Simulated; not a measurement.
# O6Zn2B2Na4, a composed functional: a self-consistent calculation at fixed positions

Program: an electronic-structure code (development build), plane waves with its own PAW datasets. The cell is a crystal's, with a point defect. It was generated, and needn't be a real material.

## Input

Lengths are in Å, energies in eV and positions fractional. Keys for the starting density, mixing and convergence are left out.

```yaml
crystal:
  lattice:
    - [5.500512, -0.075984, -0.108158]
    - [-0.070371, 5.224453, 0.063635]
    - [-0.097859, 0.062167, 5.331168]
  atoms:
    - { symbol: O, position: [0.254315, 0.956962, 0.659887] }
    - { symbol: O, position: [0.254151, 0.536167, 0.654456] }
    - { symbol: O, position: [0.737428, 0.053482, 0.345238] }
    - { symbol: O, position: [0.754851, 0.458175, 0.342637] }
    - { symbol: Zn, position: [0.760212, 0.751358, 0.877793] }
    - { symbol: Zn, position: [0.252198, 0.243782, 0.102817] }
    - { symbol: B, position: [0.25437, 0.750499, 0.027557] }
    - { symbol: O, position: [0.748769, 0.239051, 0.973594] }
    - { symbol: Na, position: [0.481147, 0.74947, 0.374579] }
    - { symbol: Na, position: [0.016392, 0.738873, 0.35809] }
    - { symbol: Na, position: [0.989458, 0.24689, 0.640247] }
    - { symbol: Na, position: [0.519959, 0.247067, 0.642158] }
    - { symbol: O, position: [0.257639, 0.759904, 0.790276] }
    - { symbol: B, position: [0.758163, 0.261405, 0.218042] }
kpoints:
  mp_grid: { grid: [4, 4, 4], shift: [0.0, 0.5, 0.5] }
magnetization:
  spin_polarized: false
scf:
  occupations: { method: fermi_dirac, width: 0.1259 }
  lower_state_search: "off"
hamiltonian:
  pseudopotentials: { kind: paw }
  xc: { exchange: { rpw86: 0.71, slater: 0.29 }, correlation: lyp }
basis:
  ecutwfc: 420
```

## Result

- Free energy: -16257.7833 eV per cell, -1161.2702 eV per atom (its zero depends on the PAW datasets)
- Energy extrapolated to zero smearing: -16257.7257 eV per cell
- Valence electrons: 102
- k-points at the start of the run: 32
- Spin: not polarised

Electrons near each atom are the smooth valence density's integral over a sphere (radii in Å: O 0.95, Zn 1.40, B 1.15, Na 1.40). The spheres may overlap, only waves up to 11 Å⁻¹ are summed, and the values aren't ionic charges.

| Atom | Electrons |
|---|---|
| O 1 | 6.17 |
| O 2 | 5.82 |
| O 3 | 6.00 |
| O 4 | 6.05 |
| Zn 5 | 11.00 |
| Zn 6 | 10.98 |
| B 7 | 3.94 |
| O 8 | 5.89 |
| Na 9 | 8.89 |
| Na 10 | 8.89 |
| Na 11 | 8.84 |
| Na 12 | 8.86 |
| O 13 | 6.56 |
| B 14 | 6.93 |

Long-wave Fourier components of the smooth valence density, as its integral over the cell times exp(-iG·r), in electrons:

| h k l | d, Å | Re | Im |
|---|---|---|---|
| 1 0 0 | 5.496 | -0.22 | 0.47 |
| 0 0 1 | 5.327 | -7.46 | 4.58 |
| 0 1 0 | 5.222 | 0.58 | -0.77 |
| 1 0 -1 | 3.899 | -6.25 | 1.85 |
| 1 -1 0 | 3.837 | -3.97 | -0.73 |
| 0 1 1 | 3.773 | 1.70 | -2.24 |
| 1 0 1 | 3.755 | 8.03 | 1.19 |
| 1 1 0 | 3.736 | 1.81 | 0.12 |
| 0 1 -1 | 3.687 | 0.34 | -4.33 |
| 1 -1 -1 | 3.179 | 11.5 | -0.17 |
| 1 1 -1 | 3.072 | -9.85 | -1.76 |
| 1 -1 1 | 3.052 | 10.2 | -2.28 |
| 1 1 1 | 3.046 | -9.56 | 3.40 |
| 2 0 0 | 2.748 | -18.2 | 1.21 |

This state isn't known to be the ground state.
